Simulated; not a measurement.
# Ba2Cd8P6N, r2SCAN: a self-consistent calculation at fixed positions

Program: an electronic-structure code (development build), plane waves with its own PAW datasets. The cell is a crystal's, with a point defect. It was generated, and needn't be a real material.

## Input

Lengths are in Å, energies in eV and positions fractional. Keys for the starting density, mixing and convergence are left out.

```yaml
crystal:
  lattice:
    - [6.594838, 3.755248, -0.062683]
    - [-2.197578, 3.754034, -0.00994]
    - [2.126837, 1.179409, 11.535563]
  atoms:
    - { symbol: Ba, position: [0.0014, 0.511461, 0.482605] }
    - { symbol: Ba, position: [0.478054, 0.014369, 0.500352] }
    - { symbol: Cd, position: [0.397792, 0.53982, 0.268166] }
    - { symbol: Cd, position: [0.92293, 0.010756, 0.283942] }
    - { symbol: Cd, position: [0.09496, 0.988876, 0.736226] }
    - { symbol: Cd, position: [0.58086, 0.489483, 0.733123] }
    - { symbol: Cd, position: [0.202136, 0.446195, 0.907144] }
    - { symbol: Cd, position: [0.687223, 0.003622, 0.900258] }
    - { symbol: Cd, position: [0.302572, 0.992321, 0.096127] }
    - { symbol: Cd, position: [0.814192, 0.501761, 0.095828] }
    - { symbol: P, position: [0.270953, 0.480052, 0.691837] }
    - { symbol: P, position: [0.760844, 0.994219, 0.705533] }
    - { symbol: P, position: [0.239423, 0.992343, 0.31027] }
    - { symbol: P, position: [0.734071, 0.499653, 0.309184] }
    - { symbol: P, position: [0.999529, 0.01027, 0.002218] }
    - { symbol: P, position: [0.515332, 0.472166, 0.999783] }
    - { symbol: "N", position: [0.433693, 0.000105, 0.783042] }
kpoints:
  mp_grid: { grid: [3, 4, 2], shift: [0.5, 0.0, 0.5] }
magnetization:
  spin_polarized: false
scf:
  occupations: { method: fermi_dirac }
  lower_state_search: "off"
hamiltonian:
  pseudopotentials: { kind: paw }
  xc: r2scan
basis:
  ecutwfc: 500
```

## Result

- Free energy: -83014.8608 eV per cell, -4883.2271 eV per atom (its zero depends on the PAW datasets)
- Energy extrapolated to zero smearing: -83014.7800 eV per cell
- Valence electrons: 215
- k-points at the start of the run: 12
- Spin: not polarised

Electrons near each atom are the smooth valence density's integral over a sphere (radii in Å: Ba 1.40, Cd 1.40, P 1.39, N 1.02). The spheres may overlap, only waves up to 11 Å⁻¹ are summed, and the values aren't ionic charges.

| Atom | Electrons |
|---|---|
| Ba 1 | 7.40 |
| Ba 2 | 7.39 |
| Cd 3 | 18.88 |
| Cd 4 | 18.86 |
| Cd 5 | 18.82 |
| Cd 6 | 18.89 |
| Cd 7 | 18.76 |
| Cd 8 | 18.91 |
| Cd 9 | 18.76 |
| Cd 10 | 18.78 |
| P 11 | 4.62 |
| P 12 | 4.69 |
| P 13 | 4.81 |
| P 14 | 4.60 |
| P 15 | 4.48 |
| P 16 | 4.47 |
| N 17 | 4.49 |

Long-wave Fourier components of the smooth valence density, as its integral over the cell times exp(-iG·r), in electrons:

| h k l | d, Å | Re | Im |
|---|---|---|---|
| 0 0 1 | 11.555 | 39.5 | 4.45 |
| 1 0 0 | 7.438 | -4.37 | -7.64 |
| 1 0 1 | 6.908 | -2.23 | -9.54 |
| 0 0 2 | 5.778 | -37.3 | 8.40 |
| 1 0 -1 | 5.757 | -2.30 | 8.40 |
| 1 0 2 | 5.076 | 3.46 | 4.08 |
| 0 1 0 | 4.350 | 5.69 | -2.80 |
| 1 0 -2 | 4.179 | 5.05 | 2.22 |
| 0 1 -1 | 4.077 | -6.69 | -10.3 |
| 0 1 1 | 4.064 | 6.94 | 0.90 |
| 0 0 3 | 3.852 | 11.8 | -8.47 |
| 1 -1 0 | 3.772 | 23.8 | -0.70 |
| 2 0 1 | 3.764 | 30.4 | 0.50 |
| 1 1 0 | 3.737 | 22.8 | -5.83 |

This state isn't known to be the ground state.
